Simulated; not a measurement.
# In2Li2P3, a composed functional: a self-consistent calculation at fixed positions

Program: an electronic-structure code (development build), plane waves with its own PAW datasets. The cell is a crystal's, with a point defect. It was generated, and needn't be a real material.

## Input

Lengths are in Å, energies in eV and positions fractional. Keys for the starting density, mixing and convergence are left out.

```yaml
crystal:
  lattice:
    - [-0.090081, 4.858943, 0.059507]
    - [4.984746, -0.090081, 0.09251]
    - [2.348568, 2.320901, -4.921089]
  atoms:
    - { symbol: In, position: [0.01978, 0.008505, 0.043795] }
    - { symbol: In, position: [0.754431, 0.264062, 0.498557] }
    - { symbol: Li, position: [0.492606, 0.428373, 0.098927] }
    - { symbol: Li, position: [0.190644, 0.709069, 0.549632] }
    - { symbol: P, position: [0.268712, 0.292169, 0.44814] }
    - { symbol: P, position: [0.97929, 0.5353, 0.019478] }
    - { symbol: P, position: [0.518521, 0.961084, 0.051388] }
kpoints:
  mp_grid: { grid: [3, 2, 2], shift: [0, 0, 0] }
magnetization:
  spin_polarized: false
scf:
  occupations: { method: fermi_dirac, width: 0.0391 }
hamiltonian:
  pseudopotentials: { kind: paw }
  xc:
    exchange: pbe
    correlation: pbe
    exx: { coeff: 0.289, omega: 0.192 }
basis:
  ecutwfc: 420
```

## Result

The hybrid ran on the mesh above. Its free energy and density were then corrected to a 4×4×4 mesh, by adding the change that a PBE run showed between the two meshes.

- Free energy: -13879.5167 eV per cell, -1982.7881 eV per atom (its zero depends on the PAW datasets)
- Valence electrons: 47
- k-points at the start of the run: 8
- Spin: not polarised

Electrons near each atom are the smooth valence density's integral over a sphere (radii in Å: In 1.40, Li 1.40, P 1.39). The spheres may overlap, only waves up to 11 Å⁻¹ are summed, and the values aren't ionic charges.

| Atom | Electrons |
|---|---|
| In 1 | 11.69 |
| In 2 | 11.66 |
| Li 3 | 3.98 |
| Li 4 | 2.94 |
| P 5 | 4.82 |
| P 6 | 4.73 |
| P 7 | 4.60 |

Long-wave Fourier components of the smooth valence density, as its integral over the cell times exp(-iG·r), in electrons:

| h k l | d, Å | Re | Im |
|---|---|---|---|
| 0 0 1 | 4.993 | 2.92 | -6.27 |
| 0 1 0 | 4.527 | 5.39 | -10.9 |
| 1 0 0 | 4.412 | 8.06 | 3.84 |
| 0 1 1 | 4.388 | 7.52 | 8.82 |
| 1 0 1 | 4.323 | 6.24 | -5.35 |
| 1 -1 0 | 3.543 | -2.31 | -1.78 |
| 1 1 1 | 3.413 | -2.94 | -2.88 |
| 1 -1 1 | 2.901 | 12.4 | -4.10 |
| 1 1 0 | 2.879 | 12.7 | 0.40 |
| 1 -1 -1 | 2.878 | 13.2 | 2.58 |
| 0 1 -1 | 2.819 | 8.41 | 7.83 |
| 1 0 -1 | 2.779 | 4.81 | -4.17 |
| 1 1 2 | 2.760 | 11.2 | -5.78 |
| 0 1 2 | 2.719 | 5.13 | -9.13 |

This state isn't known to be the ground state.
